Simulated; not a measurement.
# Sr2Au4Sn4, LDA with spin-orbit coupling: a self-consistent calculation at fixed positions

Program: an electronic-structure code (development build), plane waves with its own PAW datasets. The cell is a known structure type with other elements put in, then strained and with its atoms displaced. It was generated, and needn't be a real material.

## Input

Lengths are in Å, energies in eV and positions fractional. Keys for the starting density, mixing and convergence are left out.

```yaml
crystal:
  lattice:
    - [4.728217, 0.002932, -0.112373]
    - [0.002932, 4.56079, 0.037775]
    - [-0.262863, 0.088364, 11.446545]
  atoms:
    - { symbol: Sr, position: [0.27971, 0.281895, 0.751076] }
    - { symbol: Sr, position: [0.79707, 0.773852, 0.248496] }
    - { symbol: Au, position: [0.261231, 0.245874, 0.117298] }
    - { symbol: Au, position: [0.749801, 0.771079, 0.868574] }
    - { symbol: Au, position: [0.777578, 0.277489, 0.510092] }
    - { symbol: Au, position: [0.215912, 0.75008, 0.491566] }
    - { symbol: Sn, position: [0.278999, 0.251554, 0.374868] }
    - { symbol: Sn, position: [0.735016, 0.760755, 0.637026] }
    - { symbol: Sn, position: [0.741364, 0.259096, 0.018789] }
    - { symbol: Sn, position: [0.27157, 0.80058, 0.004111] }
kpoints:
  mp_grid: { grid: [4, 4, 2], shift: [0.5, 0.0, 0.5] }
magnetization:
  noncollinear: true
  spin_orbit: true
scf:
  occupations: { method: fermi_dirac, width: 0.0347 }
hamiltonian:
  pseudopotentials: { kind: paw_fr }
  xc: lda
basis:
  ecutwfc: 420
```

## Result

- Free energy: -82025.0837 eV per cell, -8202.5084 eV per atom (its zero depends on the PAW datasets)
- Energy extrapolated to zero smearing: -82025.0742 eV per cell
- Valence electrons: 152
- k-points at the start of the run: 16
- Spin: spinor wavefunctions, with every site's spin moment under 0.01 μB

Electrons near each atom are the smooth valence density's integral over a sphere (radii in Å: Sr 1.40, Au 1.40, Sn 1.40). The spheres may overlap, only waves up to 11 Å⁻¹ are summed, and the values aren't ionic charges.

| Atom | Electrons |
|---|---|
| Sr 1 | 8.00 |
| Sr 2 | 8.01 |
| Au 3 | 18.13 |
| Au 4 | 17.94 |
| Au 5 | 17.88 |
| Au 6 | 17.89 |
| Sn 7 | 12.37 |
| Sn 8 | 12.38 |
| Sn 9 | 12.43 |
| Sn 10 | 12.47 |

Long-wave Fourier components of the smooth valence density, as its integral over the cell times exp(-iG·r), in electrons:

| h k l | d, Å | Re | Im |
|---|---|---|---|
| 0 0 1 | 11.436 | -2.01 | 0.11 |
| 0 0 2 | 5.718 | 39.0 | -3.53 |
| 1 0 0 | 4.724 | 0.49 | 0.23 |
| 0 1 0 | 4.560 | 2.82 | -0.37 |
| 1 0 -1 | 4.440 | 18.1 | 1.28 |
| 1 0 1 | 4.296 | -30.8 | -2.21 |
| 0 1 1 | 4.260 | -16.2 | -1.71 |
| 0 1 -1 | 4.213 | 28.9 | -0.43 |
| 0 0 3 | 3.812 | -13.0 | -7.98 |
| 1 0 -2 | 3.729 | 6.35 | -4.07 |
| 0 1 2 | 3.594 | -12.6 | -2.85 |
| 1 0 2 | 3.561 | -0.56 | -3.44 |
| 0 1 -2 | 3.538 | 12.8 | -4.67 |
| 1 1 0 | 3.284 | -10.7 | 2.26 |

This state isn't known to be the ground state.
